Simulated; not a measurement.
# Sb2Zn2Br2Cl4, r2SCAN0: a self-consistent calculation at fixed positions

Program: an electronic-structure code (development build), plane waves with its own PAW datasets. The cell is a known structure type with other elements put in, at an estimated volume. It was generated, and needn't be a real material.

## Input

Lengths are in Å, energies in eV and positions fractional. Keys for the starting density, mixing and convergence are left out.

```yaml
crystal:
  lattice:
    - [0.0, 3.962487, 0.0]
    - [6.520817, -1.981244, 0.0]
    - [0.188649, 0.0, -9.73656]
  atoms:
    - { symbol: Sb, position: [0.28673, 0.57346, 0.31185] }
    - { symbol: Sb, position: [0.71327, 0.42654, 0.68815] }
    - { symbol: Zn, position: [0.0, 0.0, 0.0] }
    - { symbol: Zn, position: [0.0, 0.0, 0.5] }
    - { symbol: Br, position: [0.36487, 0.72974, 0.92411] }
    - { symbol: Br, position: [0.63513, 0.27026, 0.07589] }
    - { symbol: Cl, position: [0.35424, 0.70848, 0.54971] }
    - { symbol: Cl, position: [0.64576, 0.29152, 0.45029] }
    - { symbol: Cl, position: [0.91539, 0.83078, 0.25877] }
    - { symbol: Cl, position: [0.08461, 0.16922, 0.74123] }
kpoints:
  mp_grid: { grid: [3, 2, 1], shift: [0, 0, 0] }
magnetization:
  spin_polarized: false
scf:
  occupations: { method: fermi_dirac }
hamiltonian:
  pseudopotentials: { kind: paw }
  xc: r2scan0
basis:
  ecutwfc: 500
```

## Result

The hybrid ran on the mesh above. Its free energy and density were then corrected to a 5×3×2 mesh, by adding the change that an r2SCAN run showed between the two meshes.

- Free energy: -29565.4525 eV per cell, -2956.5453 eV per atom (its zero depends on the PAW datasets)
- Valence electrons: 96
- k-points at the start of the run: 4
- Spin: not polarised

Electrons near each atom are the smooth valence density's integral over a sphere (radii in Å: Sb 1.40, Zn 1.40, Br 1.40, Cl 1.28). The spheres may overlap, only waves up to 11 Å⁻¹ are summed, and the values aren't ionic charges.

| Atom | Electrons |
|---|---|
| Sb 1 | 12.85 |
| Sb 2 | 12.85 |
| Zn 3 | 10.72 |
| Zn 4 | 10.95 |
| Br 5 | 6.04 |
| Br 6 | 6.04 |
| Cl 7 | 6.23 |
| Cl 8 | 6.23 |
| Cl 9 | 6.25 |
| Cl 10 | 6.25 |

Long-wave Fourier components of the smooth valence density, as its integral over the cell times exp(-iG·r), in electrons:

| h k l | d, Å | Re | Im |
|---|---|---|---|
| 0 0 1 | 9.737 | -12.3 | 0.00 |
| 0 1 0 | 6.520 | -0.21 | 0.00 |
| 0 1 1 | 5.466 | 21.1 | 0.00 |
| 0 1 -1 | 5.369 | -2.18 | 0.00 |
| 0 0 2 | 4.868 | 7.45 | 0.00 |
| 0 1 2 | 3.938 | 16.3 | 0.00 |
| 0 1 -2 | 3.865 | 34.1 | 0.00 |
| 1 0 0 | 3.791 | 10.9 | 0.00 |
| 1 -1 0 | 3.791 | 10.9 | 0.00 |
| 1 0 1 | 3.540 | -7.23 | 0.00 |
| 1 -1 -1 | 3.540 | -7.22 | 0.00 |
| 1 0 -1 | 3.526 | 10.5 | 0.00 |
| 1 -1 1 | 3.526 | 10.5 | 0.00 |
| 0 2 0 | 3.260 | 11.6 | 0.00 |

This state isn't known to be the ground state.
